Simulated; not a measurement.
# Na6Al2P4, a composed functional: a self-consistent calculation at fixed positions

Program: an electronic-structure code (development build), plane waves with its own PAW datasets. The cell is strained, with displaced atoms. It was generated, and needn't be a real material.

## Input

Lengths are in Å, energies in eV and positions fractional. Keys for the starting density, mixing and convergence are left out.

```yaml
crystal:
  lattice:
    - [0.016839, -0.0416, 6.095056]
    - [6.717631, -0.043007, 0.018768]
    - [3.308507, 6.640525, -3.083304]
  atoms:
    - { symbol: Na, position: [0.268124, 0.511985, 0.9987] }
    - { symbol: Na, position: [0.800891, 0.510913, 0.989451] }
    - { symbol: Al, position: [0.226644, 0.049326, 0.989176] }
    - { symbol: Al, position: [0.754003, 0.037378, 0.003131] }
    - { symbol: P, position: [0.106813, 0.110379, 0.22267] }
    - { symbol: P, position: [0.898928, 0.909049, 0.813044] }
    - { symbol: P, position: [0.393366, 0.281314, 0.79496] }
    - { symbol: P, position: [0.539281, 0.698677, 0.197725] }
    - { symbol: Na, position: [0.320088, 0.994239, 0.595176] }
    - { symbol: Na, position: [0.662098, 0.973589, 0.407131] }
    - { symbol: Na, position: [0.189216, 0.670865, 0.362617] }
    - { symbol: Na, position: [0.855667, 0.322176, 0.659167] }
kpoints:
  mp_grid: { grid: [3, 3, 3], shift: [0.5, 0.0, 0.5] }
magnetization:
  spin_polarized: false
scf:
  occupations: { method: fermi_dirac }
  lower_state_search: "off"
hamiltonian:
  pseudopotentials: { kind: paw }
  xc: { exchange: r2scan, correlation: pbe }
basis:
  ecutwfc: 500
```

## Result

- Free energy: -13055.9296 eV per cell, -1087.9941 eV per atom (its zero depends on the PAW datasets)
- Energy extrapolated to zero smearing: -13055.9295 eV per cell
- Valence electrons: 80
- k-points at the start of the run: 14
- Spin: not polarised

Electrons near each atom are the smooth valence density's integral over a sphere (radii in Å: Na 1.40, Al 1.40, P 1.39). The spheres may overlap, only waves up to 11 Å⁻¹ are summed, and the values aren't ionic charges.

| Atom | Electrons |
|---|---|
| Na 1 | 8.39 |
| Na 2 | 8.35 |
| Al 3 | 2.35 |
| Al 4 | 2.20 |
| P 5 | 4.67 |
| P 6 | 4.66 |
| P 7 | 4.69 |
| P 8 | 4.44 |
| Na 9 | 8.31 |
| Na 10 | 8.25 |
| Na 11 | 8.29 |
| Na 12 | 8.39 |

Long-wave Fourier components of the smooth valence density, as the integral over the cell of the density times exp(-iG·r), in electrons:

| h k l | d, Å | Re | Im |
|---|---|---|---|
| 0 0 1 | 6.640 | 2.22 | 1.16 |
| 0 1 0 | 6.025 | 0.76 | 1.13 |
| 0 1 1 | 5.964 | -4.99 | -1.09 |
| 1 0 -1 | 5.568 | 7.95 | -1.57 |
| 1 0 0 | 5.511 | 1.46 | -3.46 |
| 1 1 0 | 4.526 | -0.50 | -2.36 |
| 1 -1 -1 | 4.502 | 3.85 | -0.54 |
| 1 1 -1 | 3.773 | -5.92 | 2.65 |
| 1 -1 -2 | 3.729 | 1.16 | -1.74 |
| 1 -1 0 | 3.723 | -12.1 | 3.71 |
| 0 1 -1 | 3.718 | -32.5 | -0.98 |
| 1 1 1 | 3.708 | 7.17 | 0.50 |
| 0 1 2 | 3.675 | -19.7 | 3.12 |
| 1 0 -2 | 3.605 | -2.01 | 0.17 |

This state isn't known to be the ground state.
